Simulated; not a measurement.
# Mo2B2Al2, BLYP with spin-orbit coupling: a self-consistent calculation at fixed positions

Program: an electronic-structure code (development build), plane waves with its own PAW datasets. The cell is a crystal's, with a point defect. It was generated, and needn't be a real material.

## Input

Lengths are in Å, energies in eV and positions fractional. Keys for the starting density, mixing and convergence are left out.

```yaml
crystal:
  lattice:
    - [3.252024, -0.006019, -0.002273]
    - [1.639116, -7.032077, -0.016769]
    - [0.002195, -0.006935, -3.12954]
  atoms:
    - { symbol: Mo, position: [0.069886, 0.825212, 0.822398] }
    - { symbol: B, position: [0.879767, 0.160428, 0.289998] }
    - { symbol: Al, position: [0.225476, 0.387488, 0.697352] }
    - { symbol: Al, position: [0.665896, 0.600222, 0.154137] }
    - { symbol: Mo, position: [0.417673, 0.081248, 0.731721] }
    - { symbol: B, position: [0.479631, 0.918857, 0.237807] }
kpoints:
  mp_grid: { grid: [6, 3, 6], shift: [0.5, 0.5, 0.0] }
magnetization:
  noncollinear: true
  spin_orbit: true
scf:
  occupations: { method: fermi_dirac }
hamiltonian:
  pseudopotentials: { kind: paw_fr }
  xc: blyp
basis:
  ecutwfc: 420
```

## Result

- Free energy: -11328.5613 eV per cell, -1888.0935 eV per atom (its zero depends on the PAW datasets)
- Energy extrapolated to zero smearing: -11328.5070 eV per cell
- Valence electrons: 40
- k-points at the start of the run: 54
- Spin: spinor wavefunctions, with every site's spin moment under 0.01 μB

Electrons near each atom are the smooth valence density's integral over a sphere (radii in Å: Mo 1.40, B 1.15, Al 1.40). The spheres may overlap, only waves up to 11 Å⁻¹ are summed, and the values aren't ionic charges.

| Atom | Electrons |
|---|---|
| Mo 1 | 13.30 |
| B 2 | 2.83 |
| Al 3 | 2.61 |
| Al 4 | 2.55 |
| Mo 5 | 14.00 |
| B 6 | 3.78 |

Long-wave Fourier components of the smooth valence density, as the integral over the cell of the density times exp(-iG·r), in electrons:

| h k l | d, Å | Re | Im |
|---|---|---|---|
| 0 1 0 | 7.029 | 16.7 | 3.91 |
| 0 2 0 | 3.514 | 0.00 | -0.43 |
| 1 1 0 | 3.171 | -2.22 | 3.39 |
| 1 0 0 | 3.166 | -0.48 | -6.89 |
| 0 0 1 | 3.130 | 2.57 | 12.5 |
| 0 1 1 | 2.864 | -1.62 | 11.6 |
| 0 1 -1 | 2.854 | 2.65 | -3.62 |
| 1 2 0 | 2.676 | -6.96 | 8.07 |
| 1 -1 0 | 2.667 | -4.33 | -11.0 |
| 0 3 0 | 2.343 | -6.15 | -5.55 |
| 0 2 1 | 2.342 | -1.00 | 2.70 |
| 0 2 -1 | 2.332 | -2.37 | 2.93 |
| 1 1 1 | 2.230 | -1.29 | -0.12 |
| 1 0 1 | 2.226 | 7.37 | -0.84 |

This state isn't known to be the ground state.
